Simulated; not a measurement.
# SnTaO3As, PBEsol with spin-orbit coupling: a self-consistent calculation at fixed positions

Program: an electronic-structure code (development build), plane waves with its own PAW datasets. The cell is a crystal's, with a point defect. It was generated, and needn't be a real material.

## Input

Lengths are in Å, energies in eV and positions fractional. Keys for the starting density, mixing and convergence are left out.

```yaml
crystal:
  lattice:
    - [4.215913, -0.125045, 0.041289]
    - [-0.125045, 4.271018, -0.037423]
    - [0.041289, -0.037423, 4.420747]
  atoms:
    - { symbol: Sn, position: [0.994362, 0.989097, 0.009967] }
    - { symbol: Ta, position: [0.478668, 0.51634, 0.482812] }
    - { symbol: O, position: [0.995844, 0.514176, 0.483386] }
    - { symbol: O, position: [0.494033, 0.001483, 0.481316] }
    - { symbol: O, position: [0.501289, 0.479378, 0.991925] }
    - { symbol: As, position: [0.834453, 0.478466, 0.041745] }
kpoints:
  mp_grid: { grid: [4, 4, 4], shift: [0.0, 0.0, 0.5] }
magnetization:
  noncollinear: true
  spin_orbit: true
scf:
  occupations: { method: gaussian, width: 0.0435 }
hamiltonian:
  pseudopotentials: { kind: paw_fr }
  xc: pbesol
total_charge: -2
basis:
  ecutwfc: 420
```

## Result

- Free energy: -22239.0012 eV per cell, -3706.5002 eV per atom (its zero depends on the PAW datasets)
- Energy extrapolated to zero smearing: -22239.0000 eV per cell
- Valence electrons: 62
- k-points at the start of the run: 32
- Spin: spinor wavefunctions, with every site's spin moment under 0.01 μB

Electrons near each atom are the smooth valence density's integral over a sphere (radii in Å: Sn 1.40, Ta 1.40, O 0.95, As 1.40). The spheres may overlap, only waves up to 11 Å⁻¹ are summed, and the values aren't ionic charges.

| Atom | Electrons |
|---|---|
| Sn 1 | 13.04 |
| Ta 2 | 11.81 |
| O 3 | 5.79 |
| O 4 | 5.68 |
| O 5 | 6.36 |
| As 6 | 17.24 |

Long-wave Fourier components of the smooth valence density, as its integral over the cell times exp(-iG·r), in electrons:

| h k l | d, Å | Re | Im |
|---|---|---|---|
| 0 0 1 | 4.420 | 8.00 | -5.72 |
| 0 1 0 | 4.265 | -15.4 | -0.22 |
| 1 0 0 | 4.210 | 2.46 | 9.41 |
| 0 1 -1 | 3.095 | 1.01 | -4.99 |
| 1 -1 0 | 3.088 | 4.00 | -8.10 |
| 1 0 1 | 3.077 | 17.8 | 8.47 |
| 0 1 1 | 3.044 | 0.52 | 0.20 |
| 1 0 -1 | 3.021 | 13.0 | 10.8 |
| 1 1 0 | 2.912 | 5.98 | -7.44 |
| 1 -1 1 | 2.562 | 6.34 | -6.77 |
| 1 -1 -1 | 2.502 | 9.86 | -9.52 |
| 1 1 1 | 2.433 | 7.55 | -5.95 |
| 1 1 -1 | 2.430 | 11.7 | -7.72 |
| 0 0 2 | 2.210 | 27.0 | -1.97 |

This state isn't known to be the ground state.
